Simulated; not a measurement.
# V2Ni4Sn2Sb2Rh2Mn2, PBE: a self-consistent calculation at fixed positions

Program: an electronic-structure code (development build), plane waves with its own PAW datasets. The cell is a stack of two films. It was generated, and needn't be a real material.

## Input

Lengths are in Å, energies in eV and positions fractional. Keys for the starting density, mixing and convergence are left out.

```yaml
crystal:
  lattice:
    - [4.28063, 0.017033, -0.196412]
    - [2.125564, -3.765373, -0.147927]
    - [-0.662939, 0.193784, 14.833831]
  atoms:
    - { symbol: V, position: [0.864308, 0.187409, 0.093873] }
    - { symbol: V, position: [0.192431, 0.517046, 0.325706] }
    - { symbol: Ni, position: [0.531219, 0.869751, 0.020847] }
    - { symbol: Ni, position: [0.838348, 0.169244, 0.261723] }
    - { symbol: Ni, position: [0.182212, 0.494607, 0.136157] }
    - { symbol: Ni, position: [0.493044, 0.873304, 0.375249] }
    - { symbol: Sn, position: [0.519558, 0.87102, 0.207805] }
    - { symbol: Sn, position: [0.847707, 0.205048, 0.439507] }
    - { symbol: Sb, position: [0.275972, 0.415038, 0.632712] }
    - { symbol: Sb, position: [0.549169, 0.772449, 0.876182] }
    - { symbol: Rh, position: [0.552608, 0.745964, 0.680477] }
    - { symbol: Rh, position: [0.917797, 0.09892, 0.938246] }
    - { symbol: Mn, position: [0.572749, 0.767031, 0.508604] }
    - { symbol: Mn, position: [0.892238, 0.067043, 0.755162] }
kpoints:
  mp_grid: { grid: [5, 5, 2], shift: [0.5, 0.5, 0.0] }
magnetization:
  spin_polarized: false
scf:
  occupations: { method: fermi_dirac }
  lower_state_search: "off"
hamiltonian:
  pseudopotentials: { kind: paw }
  xc: pbe
basis:
  ecutwfc: 420
```

## Result

- Free energy: -74799.4054 eV per cell, -5342.8147 eV per atom (its zero depends on the PAW datasets)
- Energy extrapolated to zero smearing: -74799.0407 eV per cell
- Valence electrons: 220
- k-points at the start of the run: 26
- Spin: not polarised

Electrons near each atom are the smooth valence density's integral over a sphere (radii in Å: V 1.40, Ni 1.38, Sn 1.40, Sb 1.40, Rh 1.40, Mn 1.40). The spheres may overlap, only waves up to 11 Å⁻¹ are summed, and the values aren't ionic charges.

| Atom | Electrons |
|---|---|
| V 1 | 12.30 |
| V 2 | 12.07 |
| Ni 3 | 17.91 |
| Ni 4 | 17.91 |
| Ni 5 | 17.66 |
| Ni 6 | 18.27 |
| Sn 7 | 12.57 |
| Sn 8 | 12.54 |
| Sb 9 | 13.29 |
| Sb 10 | 13.38 |
| Rh 11 | 16.51 |
| Rh 12 | 16.44 |
| Mn 13 | 14.89 |
| Mn 14 | 14.20 |

Long-wave Fourier components of the smooth valence density, as its integral over the cell times exp(-iG·r), in electrons:

| h k l | d, Å | Re | Im |
|---|---|---|---|
| 0 0 1 | 14.784 | 5.76 | -24.6 |
| 0 0 2 | 7.392 | -6.79 | -2.33 |
| 0 0 3 | 4.928 | 18.8 | -7.50 |
| 0 1 0 | 3.773 | 30.8 | 15.0 |
| 1 0 0 | 3.730 | -23.7 | 24.2 |
| 1 1 0 | 3.699 | -0.03 | -29.8 |
| 0 0 4 | 3.696 | -6.06 | 17.7 |
| 0 1 -1 | 3.679 | 27.3 | -9.41 |
| 1 0 -1 | 3.675 | 21.1 | 10.2 |
| 1 1 -1 | 3.669 | -1.42 | -2.55 |
| 0 1 1 | 3.632 | 1.72 | -3.43 |
| 1 0 1 | 3.561 | 9.51 | -0.99 |
| 1 1 1 | 3.514 | 14.4 | 9.24 |
| 1 1 -2 | 3.437 | -33.4 | -32.7 |

This state isn't known to be the ground state.
